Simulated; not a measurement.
# In2Fe2O6, r2SCAN with spin-orbit coupling: a self-consistent calculation at fixed positions

Program: an electronic-structure code (development build), plane waves with its own PAW datasets. The cell is strained, with displaced atoms. It was generated, and needn't be a real material.

## Input

Lengths are in Å, energies in eV and positions fractional. Keys for the starting density, mixing and convergence are left out.

```yaml
crystal:
  lattice:
    - [3.355231, -0.003989, 0.001606]
    - [-1.68107, 2.909576, -0.001048]
    - [0.005876, -0.001034, 12.261462]
  atoms:
    - { symbol: In, position: [0.011333, 0.001376, 0.994474] }
    - { symbol: In, position: [0.983039, 0.971118, 0.49741] }
    - { symbol: Fe, position: [0.663059, 0.335869, 0.253103] }
    - { symbol: Fe, position: [0.315005, 0.6653, 0.747251] }
    - { symbol: O, position: [0.679338, 0.344399, 0.087331] }
    - { symbol: O, position: [0.34266, 0.679055, 0.586361] }
    - { symbol: O, position: [0.685547, 0.331784, 0.411715] }
    - { symbol: O, position: [0.36456, 0.67738, 0.917959] }
    - { symbol: O, position: [0.990424, 0.990903, 0.249163] }
    - { symbol: O, position: [0.986752, 0.993314, 0.751649] }
kpoints:
  mp_grid: { grid: [6, 6, 2], shift: [0.0, 0.5, 0.5] }
magnetization:
  noncollinear: true
  spin_orbit: true
scf:
  occupations: { method: fermi_dirac, width: 0.0449 }
hamiltonian:
  pseudopotentials: { kind: paw_fr }
  xc: r2scan
basis:
  ecutwfc: 500
```

## Result

- Free energy: -23582.0138 eV per cell, -2358.2014 eV per atom (its zero depends on the PAW datasets)
- Energy extrapolated to zero smearing: -23581.9764 eV per cell
- Valence electrons: 94
- k-points at the start of the run: 36
- Spin: spinor wavefunctions, with every site's spin moment under 0.01 μB

Electrons near each atom are the smooth valence density's integral over a sphere (radii in Å: In 1.40, Fe 1.40, O 0.95). The spheres may overlap, only waves up to 11 Å⁻¹ are summed, and the values aren't ionic charges.

| Atom | Electrons |
|---|---|
| In 1 | 11.55 |
| In 2 | 11.53 |
| Fe 3 | 16.12 |
| Fe 4 | 16.03 |
| O 5 | 5.67 |
| O 6 | 5.71 |
| O 7 | 5.73 |
| O 8 | 5.72 |
| O 9 | 5.64 |
| O 10 | 5.65 |

Long-wave Fourier components of the smooth valence density, as its integral over the cell times exp(-iG·r), in electrons:

| h k l | d, Å | Re | Im |
|---|---|---|---|
| 0 0 1 | 12.261 | -0.36 | -0.01 |
| 0 0 2 | 6.131 | -7.38 | 1.08 |
| 0 0 3 | 4.087 | 1.66 | 0.49 |
| 0 0 4 | 3.065 | 36.6 | 1.53 |
| 1 -1 0 | 2.909 | 2.73 | -1.10 |
| 0 1 0 | 2.908 | 3.44 | 2.18 |
| 1 0 0 | 2.903 | 4.15 | 1.20 |
| 1 -1 1 | 2.831 | -25.3 | -0.47 |
| 1 -1 -1 | 2.830 | 27.5 | 0.86 |
| 0 1 -1 | 2.829 | 26.6 | -1.82 |
| 0 1 1 | 2.829 | -26.5 | -0.43 |
| 1 0 1 | 2.826 | 26.6 | -0.38 |
| 1 0 -1 | 2.825 | -27.3 | -1.75 |
| 1 -1 2 | 2.629 | 12.7 | 1.12 |

A later search on this cell and these settings reached a lower state, so the state above isn't the ground state.
